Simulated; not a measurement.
# ThBa2Cu2S5, a composed functional: a self-consistent calculation at fixed positions

Program: an electronic-structure code (development build), plane waves with its own PAW datasets. The cell is strained, with displaced atoms. It was generated, and needn't be a real material.

## Input

Lengths are in Å, energies in eV and positions fractional. Keys for the starting density, mixing and convergence are left out.

```yaml
crystal:
  lattice:
    - [-0.012207, 4.101299, 0.00271]
    - [6.853378, -2.07076, -0.027474]
    - [-2.696045, 2.053103, -8.341568]
  atoms:
    - { symbol: Th, position: [0.031577, 0.012378, 0.99659] }
    - { symbol: Ba, position: [0.208754, 0.659387, 0.286105] }
    - { symbol: Ba, position: [0.802106, 0.321256, 0.691285] }
    - { symbol: Cu, position: [0.527278, 0.814014, 0.702025] }
    - { symbol: Cu, position: [0.469384, 0.19642, 0.316864] }
    - { symbol: S, position: [0.159477, 0.99549, 0.690917] }
    - { symbol: S, position: [0.880367, 0.020451, 0.323147] }
    - { symbol: S, position: [0.385838, 0.706278, 0.933415] }
    - { symbol: S, position: [0.596706, 0.308206, 0.058297] }
    - { symbol: S, position: [0.491253, 0.484463, 0.49325] }
kpoints:
  mp_grid: { grid: [5, 3, 2], shift: [0.5, 0.0, 0.5] }
magnetization:
  spin_polarized: false
scf:
  occupations: { method: gaussian, width: 0.0347 }
  lower_state_search: "off"
hamiltonian:
  pseudopotentials: { kind: paw }
  xc: { exchange: rpw86, correlation: lyp }
basis:
  ecutwfc: 420
```

## Result

- Free energy: -43222.9693 eV per cell, -4322.2969 eV per atom (its zero depends on the PAW datasets)
- Energy extrapolated to zero smearing: -43222.9693 eV per cell
- Valence electrons: 100
- k-points at the start of the run: 15
- Spin: not polarised

Electrons near each atom are the smooth valence density's integral over a sphere (radii in Å: Th 1.40, Ba 1.40, Cu 1.40, S 1.32). The spheres may overlap, only waves up to 11 Å⁻¹ are summed, and the values aren't ionic charges.

| Atom | Electrons |
|---|---|
| Th 1 | 8.58 |
| Ba 2 | 7.35 |
| Ba 3 | 7.39 |
| Cu 4 | 18.60 |
| Cu 5 | 18.77 |
| S 6 | 5.54 |
| S 7 | 5.47 |
| S 8 | 5.45 |
| S 9 | 5.48 |
| S 10 | 5.59 |

Long-wave Fourier components of the smooth valence density, as the integral over the cell of the density times exp(-iG·r), in electrons:

| h k l | d, Å | Re | Im |
|---|---|---|---|
| 0 0 1 | 8.353 | -7.58 | 0.86 |
| 0 1 0 | 6.525 | 16.3 | -2.46 |
| 0 1 -1 | 6.121 | 27.3 | 0.22 |
| 0 1 1 | 4.520 | -20.2 | 5.31 |
| 0 0 2 | 4.177 | -22.5 | 3.07 |
| 0 1 -2 | 4.132 | -19.5 | -4.66 |
| 1 -1 1 | 3.894 | -21.7 | -1.45 |
| 1 0 0 | 3.883 | -28.0 | -2.75 |
| 1 -1 0 | 3.742 | -4.28 | -0.83 |
| 1 0 1 | 3.728 | 4.76 | -2.13 |
| 0 2 -1 | 3.409 | 28.9 | -0.28 |
| 1 -1 2 | 3.350 | 25.5 | -1.64 |
| 1 0 -1 | 3.346 | 17.9 | -0.34 |
| 0 2 0 | 3.262 | -17.7 | 0.73 |

This state isn't known to be the ground state.
